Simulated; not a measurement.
# Dy4Li2V2, PBE +U: a self-consistent calculation at fixed positions

Program: an electronic-structure code (development build), plane waves with its own PAW datasets. The cell is a known structure type with other elements put in, at an estimated volume. It was generated, and needn't be a real material.

## Input

Lengths are in Å, energies in eV and positions fractional. Keys for the starting density, mixing and convergence are left out.

```yaml
crystal:
  lattice:
    - [1.76558979, 3.05809079, 0.0]
    - [-1.76558979, 3.05809079, 0.0]
    - [0.0, 0.0, 13.6752394]
  atoms:
    - { symbol: Dy, position: [0.3333, 0.3334, 0.128] }
    - { symbol: Dy, position: [0.6666, 0.6667, 0.628] }
    - { symbol: Dy, position: [0.3333, 0.3334, 0.372] }
    - { symbol: Dy, position: [0.6667, 0.6667, 0.872] }
    - { symbol: Li, position: [0.0, 0.0, 0.0] }
    - { symbol: Li, position: [0.0, 0.0, 0.5] }
    - { symbol: V, position: [0.0, 0.0, 0.25] }
    - { symbol: V, position: [0.0, 0.0, 0.75] }
kpoints:
  mp_grid: { grid: [6, 6, 2], shift: [0.0, 0.0, 0.5] }
magnetization:
  spin_polarized: true
scf:
  occupations: { method: fermi_dirac }
hamiltonian:
  pseudopotentials: { kind: paw }
  xc: pbe
  hubbard:
    projectors: all-electron-ortho-atomic
    sites: [{ species: V, l: d, u: 4.97, j: 0.74 }]
basis:
  ecutwfc: 420
```

## Result

- Free energy: -48641.0738 eV per cell, -6080.1342 eV per atom (its zero depends on the PAW datasets)
- Energy extrapolated to zero smearing: -48640.7269 eV per cell
- Valence electrons: 112
- k-points at the start of the run: 21
- Spin: collinear
- Total spin moment of the cell: about 0.0 μB

Electrons near each atom are the smooth valence density's integral over a sphere (radii in Å: Dy 1.40, Li 1.40, V 1.40). The spheres may overlap, only waves up to 11 Å⁻¹ are summed, and the values aren't ionic charges. The spin moments are the program's own, from other spheres that don't overlap.

| Atom | Electrons | Spin moment, μB |
|---|---|---|
| Dy 1 | 18.17 | 4.64 |
| Dy 2 | 18.17 | -4.64 |
| Dy 3 | 18.17 | 4.64 |
| Dy 4 | 18.17 | -4.64 |
| Li 5 | 3.11 | 0.00 |
| Li 6 | 3.11 | 0.00 |
| V 7 | 12.52 | -2.75 |
| V 8 | 12.52 | 2.75 |

Long-wave Fourier components of the smooth valence density, as its integral over the cell times exp(-iG·r), in electrons:

| h k l | d, Å | Re | Im |
|---|---|---|---|
| 0 0 2 | 6.838 | -21.0 | 0.00 |
| 0 0 4 | 3.419 | -32.3 | 0.00 |
| 0 1 0 | 3.058 | -4.66 | 0.01 |
| 1 0 0 | 3.058 | -4.66 | 0.00 |
| 1 1 0 | 3.058 | -4.66 | 0.00 |
| 0 1 1 | 2.984 | -31.3 | 0.01 |
| 0 1 -1 | 2.984 | 31.3 | -0.01 |
| 1 0 1 | 2.984 | -31.3 | 0.00 |
| 1 0 -1 | 2.984 | 31.3 | 0.01 |
| 1 1 1 | 2.984 | 31.3 | 0.00 |
| 1 1 -1 | 2.984 | -31.3 | 0.01 |
| 0 1 2 | 2.792 | -11.5 | 0.00 |
| 0 1 -2 | 2.792 | -11.5 | 0.00 |
| 1 0 2 | 2.792 | -11.5 | 0.01 |

This state isn't known to be the ground state. An open f shell has many self-consistent states, and a run often ends in a higher one.
